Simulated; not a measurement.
# Ti2C2O6, r2SCAN: a self-consistent calculation at fixed positions

Program: an electronic-structure code (development build), plane waves with its own PAW datasets. The cell is a known structure type with other elements put in, at an estimated volume. It was generated, and needn't be a real material.

## Input

Lengths are in Å, energies in eV and positions fractional. Keys for the starting density, mixing and convergence are left out.

```yaml
crystal:
  lattice:
    - [2.3451069, 4.06184169, 0.0]
    - [-2.3451069, 4.06184169, 0.0]
    - [-2.3451069, 1.35394353, 4.77477891]
  atoms:
    - { symbol: Ti, position: [0.0, 0.0, 0.0] }
    - { symbol: Ti, position: [0.5, 0.0, 0.5] }
    - { symbol: C, position: [0.25, 0.5, 0.75] }
    - { symbol: C, position: [0.75, 0.5, 0.25] }
    - { symbol: O, position: [0.5287, 0.2213, 0.75] }
    - { symbol: O, position: [0.25, 0.7787, 0.75] }
    - { symbol: O, position: [0.9713, 0.5, 0.75] }
    - { symbol: O, position: [0.4713, 0.7787, 0.25] }
    - { symbol: O, position: [0.75, 0.2213, 0.25] }
    - { symbol: O, position: [0.0287, 0.5, 0.25] }
kpoints:
  mp_grid: { grid: [5, 5, 4], shift: [0.0, 0.0, 0.0] }
magnetization:
  spin_polarized: false
scf:
  occupations: { method: tetrahedron }
  lower_state_search: "off"
hamiltonian:
  pseudopotentials: { kind: paw }
  xc: r2scan
basis:
  ecutwfc: 500
```

## Result

- Free energy: -8925.0383 eV per cell, -892.5038 eV per atom (its zero depends on the PAW datasets)
- Valence electrons: 68
- k-points at the start of the run: 33
- Spin: not polarised

Electrons near each atom are the smooth valence density's integral over a sphere (radii in Å: Ti 1.40, C 1.06, O 0.95). The spheres may overlap, only waves up to 11 Å⁻¹ are summed, and the values aren't ionic charges.

| Atom | Electrons |
|---|---|
| Ti 1 | 11.30 |
| Ti 2 | 11.30 |
| C 3 | 5.77 |
| C 4 | 5.77 |
| O 5 | 6.03 |
| O 6 | 6.03 |
| O 7 | 6.03 |
| O 8 | 6.03 |
| O 9 | 6.03 |
| O 10 | 6.03 |

Long-wave Fourier components of the smooth valence density, as its integral over the cell times exp(-iG·r), in electrons:

| h k l | d, Å | Re | Im |
|---|---|---|---|
| 0 1 0 | 3.533 | 5.30 | 0.00 |
| 1 0 -1 | 3.533 | 5.29 | 0.00 |
| 1 1 1 | 3.533 | 5.29 | 0.00 |
| 0 1 2 | 2.686 | 22.2 | 0.00 |
| 1 0 1 | 2.686 | 22.2 | 0.00 |
| 1 1 -1 | 2.686 | 22.2 | 0.00 |
| 0 0 2 | 2.387 | -13.3 | 0.00 |
| 1 -1 -1 | 2.345 | 5.10 | 0.00 |
| 1 2 1 | 2.345 | 5.10 | 0.00 |
| 2 1 0 | 2.345 | 5.10 | 0.00 |
| 1 2 0 | 2.105 | 15.2 | 0.00 |
| 1 2 2 | 2.105 | -15.2 | 0.00 |
| 1 -1 0 | 2.105 | -15.2 | 0.00 |
| 1 -1 -2 | 2.105 | 15.2 | 0.00 |

This state isn't known to be the ground state.
